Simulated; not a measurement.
# Ce2Ge4Cu2, LDA: a self-consistent calculation at fixed positions

Program: an electronic-structure code (development build), plane waves with its own PAW datasets. The cell is a known structure type with other elements put in, then strained and with its atoms displaced. It was generated, and needn't be a real material.

## Input

Lengths are in Å, energies in eV and positions fractional. Keys for the starting density, mixing and convergence are left out.

```yaml
crystal:
  lattice:
    - [3.93753, -0.04459, 0.102903]
    - [-0.04459, 3.905043, 0.030771]
    - [0.261518, 0.078202, 9.419628]
  atoms:
    - { symbol: Ce, position: [0.220082, 0.249564, 0.258143] }
    - { symbol: Ce, position: [0.662514, 0.764034, 0.778971] }
    - { symbol: Ge, position: [0.771213, 0.211596, 0.998813] }
    - { symbol: Ge, position: [0.187872, 0.72719, 0.999478] }
    - { symbol: Ge, position: [0.747185, 0.755885, 0.333089] }
    - { symbol: Ge, position: [0.254823, 0.205388, 0.667959] }
    - { symbol: Cu, position: [0.784609, 0.249898, 0.506196] }
    - { symbol: Cu, position: [0.246764, 0.697225, 0.486395] }
kpoints:
  mp_grid: { grid: [5, 5, 2], shift: [0.0, 0.0, 0.5] }
magnetization:
  spin_polarized: false
scf:
  occupations: { method: fermi_dirac }
  lower_state_search: "off"
hamiltonian:
  pseudopotentials: { kind: paw }
  xc: lda
basis:
  ecutwfc: 420
```

## Result

- Free energy: -42771.8671 eV per cell, -5346.4834 eV per atom (its zero depends on the PAW datasets)
- Energy extrapolated to zero smearing: -42771.7335 eV per cell
- Valence electrons: 118
- k-points at the start of the run: 25
- Spin: not polarised

Electrons near each atom are the smooth valence density's integral over a sphere (radii in Å: Ce 1.40, Ge 1.40, Cu 1.40). The spheres may overlap, only waves up to 11 Å⁻¹ are summed, and the values aren't ionic charges.

| Atom | Electrons |
|---|---|
| Ce 1 | 9.53 |
| Ce 2 | 9.58 |
| Ge 3 | 13.08 |
| Ge 4 | 13.12 |
| Ge 5 | 13.33 |
| Ge 6 | 13.24 |
| Cu 7 | 18.81 |
| Cu 8 | 18.82 |

Long-wave Fourier components of the smooth valence density, as its integral over the cell times exp(-iG·r), in electrons:

| h k l | d, Å | Re | Im |
|---|---|---|---|
| 0 0 1 | 9.409 | -21.9 | -0.83 |
| 0 0 2 | 4.704 | 29.8 | 5.58 |
| 1 0 0 | 3.932 | 6.75 | -0.49 |
| 0 1 0 | 3.904 | -0.05 | -0.24 |
| 1 0 1 | 3.700 | 6.91 | -2.16 |
| 0 1 1 | 3.628 | 12.8 | 5.52 |
| 0 1 -1 | 3.584 | -3.74 | -0.97 |
| 1 0 -1 | 3.560 | -4.36 | 6.40 |
| 0 0 3 | 3.136 | 8.83 | -1.24 |
| 1 0 2 | 3.101 | -4.20 | 0.62 |
| 0 1 2 | 3.030 | -26.8 | -3.17 |
| 0 1 -2 | 2.979 | 15.1 | 2.06 |
| 1 0 -2 | 2.940 | 23.8 | 2.14 |
| 1 -1 0 | 2.804 | -19.7 | 9.32 |

This state isn't known to be the ground state.
